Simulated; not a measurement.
# Bi2O4Cl2Sr2, PBE: a self-consistent calculation at fixed positions

Program: an electronic-structure code (development build), plane waves with its own PAW datasets. The cell is a known structure type with other elements put in, at an estimated volume. It was generated, and needn't be a real material.

## Input

Lengths are in Å, energies in eV and positions fractional. Keys for the starting density, mixing and convergence are left out.

```yaml
crystal:
  lattice:
    - [5.655301, 0.0, 0.0]
    - [2.82765, -6.287448, 0.0]
    - [0.0, 0.0, -5.536068]
  atoms:
    - { symbol: Bi, position: [0.0796, 0.8408, 0.75] }
    - { symbol: Bi, position: [0.9204, 0.1592, 0.25] }
    - { symbol: O, position: [0.247, 0.0, 0.0] }
    - { symbol: O, position: [0.753, 0.0, 0.5] }
    - { symbol: O, position: [0.753, 0.0, 0.0] }
    - { symbol: O, position: [0.247, 0.0, 0.5] }
    - { symbol: Cl, position: [0.7456, 0.5088, 0.75] }
    - { symbol: Cl, position: [0.2544, 0.4912, 0.25] }
    - { symbol: Sr, position: [0.3943, 0.2114, 0.75] }
    - { symbol: Sr, position: [0.6057, 0.7886, 0.25] }
kpoints:
  mp_grid: { grid: [4, 3, 3], shift: [0.0, 0.0, 0.0] }
magnetization:
  spin_polarized: false
scf:
  occupations: { method: fermi_dirac, width: 0.1317 }
  lower_state_search: "off"
hamiltonian:
  pseudopotentials: { kind: paw }
  xc: pbe
basis:
  ecutwfc: 420
```

## Result

- Free energy: -36320.1873 eV per cell, -3632.0187 eV per atom (its zero depends on the PAW datasets)
- Energy extrapolated to zero smearing: -36320.1873 eV per cell
- Valence electrons: 88
- k-points at the start of the run: 14
- Spin: not polarised

Electrons near each atom are the smooth valence density's integral over a sphere (radii in Å: Bi 1.40, O 0.95, Cl 1.28, Sr 1.40). The spheres may overlap, only waves up to 11 Å⁻¹ are summed, and the values aren't ionic charges.

| Atom | Electrons |
|---|---|
| Bi 1 | 12.83 |
| Bi 2 | 12.83 |
| O 3 | 5.70 |
| O 4 | 5.70 |
| O 5 | 5.70 |
| O 6 | 5.70 |
| Cl 7 | 6.20 |
| Cl 8 | 6.20 |
| Sr 9 | 8.16 |
| Sr 10 | 8.16 |

Long-wave Fourier components of the smooth valence density, as its integral over the cell times exp(-iG·r), in electrons:

| h k l | d, Å | Re | Im |
|---|---|---|---|
| 0 1 0 | 6.287 | 28.2 | 0.00 |
| 1 0 0 | 5.158 | 8.82 | 0.00 |
| 1 1 0 | 5.158 | 8.82 | 0.00 |
| 0 1 1 | 4.155 | -5.51 | 0.00 |
| 0 1 -1 | 4.155 | 5.51 | 0.00 |
| 1 0 1 | 3.774 | 7.27 | 0.00 |
| 1 0 -1 | 3.774 | -7.27 | 0.00 |
| 1 1 1 | 3.774 | -7.27 | 0.00 |
| 1 1 -1 | 3.774 | 7.27 | 0.00 |
| 1 2 0 | 3.368 | 6.36 | 0.00 |
| 1 -1 0 | 3.368 | 6.36 | 0.00 |
| 0 2 0 | 3.144 | 10.4 | 0.00 |
| 1 2 1 | 2.877 | -29.8 | 0.00 |
| 1 2 -1 | 2.877 | 29.8 | 0.00 |

This state isn't known to be the ground state.
